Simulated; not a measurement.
# Pd2LaAl3, a composed functional: a self-consistent calculation at fixed positions

Program: an electronic-structure code (development build), plane waves with its own PAW datasets. The cell matches entry 1522022 of the Crystallography Open Database, at 0.999 times its volume per atom.

## Input

Lengths are in Å, energies in eV and positions fractional. Keys for the starting density, mixing and convergence are left out.

```yaml
crystal:
  lattice:
    - [5.506546, 0.0, 0.0]
    - [-2.753273, 4.768812, 0.0]
    - [0.0, 0.0, 4.225441]
  atoms:
    - { symbol: Pd, position: [0.3333, 0.6667, 0.0] }
    - { symbol: Pd, position: [0.6666, 0.3333, 0.0] }
    - { symbol: La, position: [0.0, 0.0, 0.0] }
    - { symbol: Al, position: [0.5, 0.0, 0.5] }
    - { symbol: Al, position: [0.5, 0.5, 0.5] }
    - { symbol: Al, position: [0.0, 0.5, 0.5] }
kpoints:
  mp_grid: { grid: [2, 2, 3], shift: [0, 0, 0] }
magnetization:
  spin_polarized: false
scf:
  occupations: { method: fermi_dirac }
hamiltonian:
  pseudopotentials: { kind: paw }
  xc: { preset: r2scan0, exx: 0.148 }
basis:
  ecutwfc: 500
```

## Result

The hybrid ran on the mesh above. Its free energy and density were then corrected to a 4×4×4 mesh, by adding the change that an r2SCAN run showed between the two meshes.

- Free energy: -21861.3243 eV per cell, -3643.5541 eV per atom (its zero depends on the PAW datasets)
- Valence electrons: 56
- k-points at the start of the run: 6
- Spin: not polarised

Electrons near each atom are the smooth valence density's integral over a sphere (radii in Å: Pd 1.40, La 1.40, Al 1.40). The spheres may overlap, only waves up to 11 Å⁻¹ are summed, and the values aren't ionic charges.

| Atom | Electrons |
|---|---|
| Pd 1 | 17.50 |
| Pd 2 | 17.50 |
| La 3 | 8.16 |
| Al 4 | 2.23 |
| Al 5 | 2.23 |
| Al 6 | 2.23 |

Long-wave Fourier components of the smooth valence density, as its integral over the cell times exp(-iG·r), in electrons:

| h k l | d, Å | Re | Im |
|---|---|---|---|
| 0 1 0 | 4.769 | -9.60 | 0.00 |
| 1 0 0 | 4.769 | -9.61 | 0.00 |
| 1 -1 0 | 4.769 | -9.61 | 0.00 |
| 0 0 1 | 4.225 | 31.1 | 0.00 |
| 0 1 1 | 3.163 | -7.27 | 0.00 |
| 0 1 -1 | 3.163 | -7.27 | 0.00 |
| 1 0 1 | 3.163 | -7.28 | 0.00 |
| 1 0 -1 | 3.163 | -7.28 | 0.00 |
| 1 -1 1 | 3.163 | -7.28 | 0.00 |
| 1 -1 -1 | 3.163 | -7.28 | 0.00 |
| 1 1 0 | 2.753 | 24.7 | 0.01 |
| 1 -2 0 | 2.753 | 24.7 | 0.01 |
| 2 -1 0 | 2.753 | 24.7 | 0.01 |
| 0 2 0 | 2.384 | -6.84 | 0.00 |

This state isn't known to be the ground state.
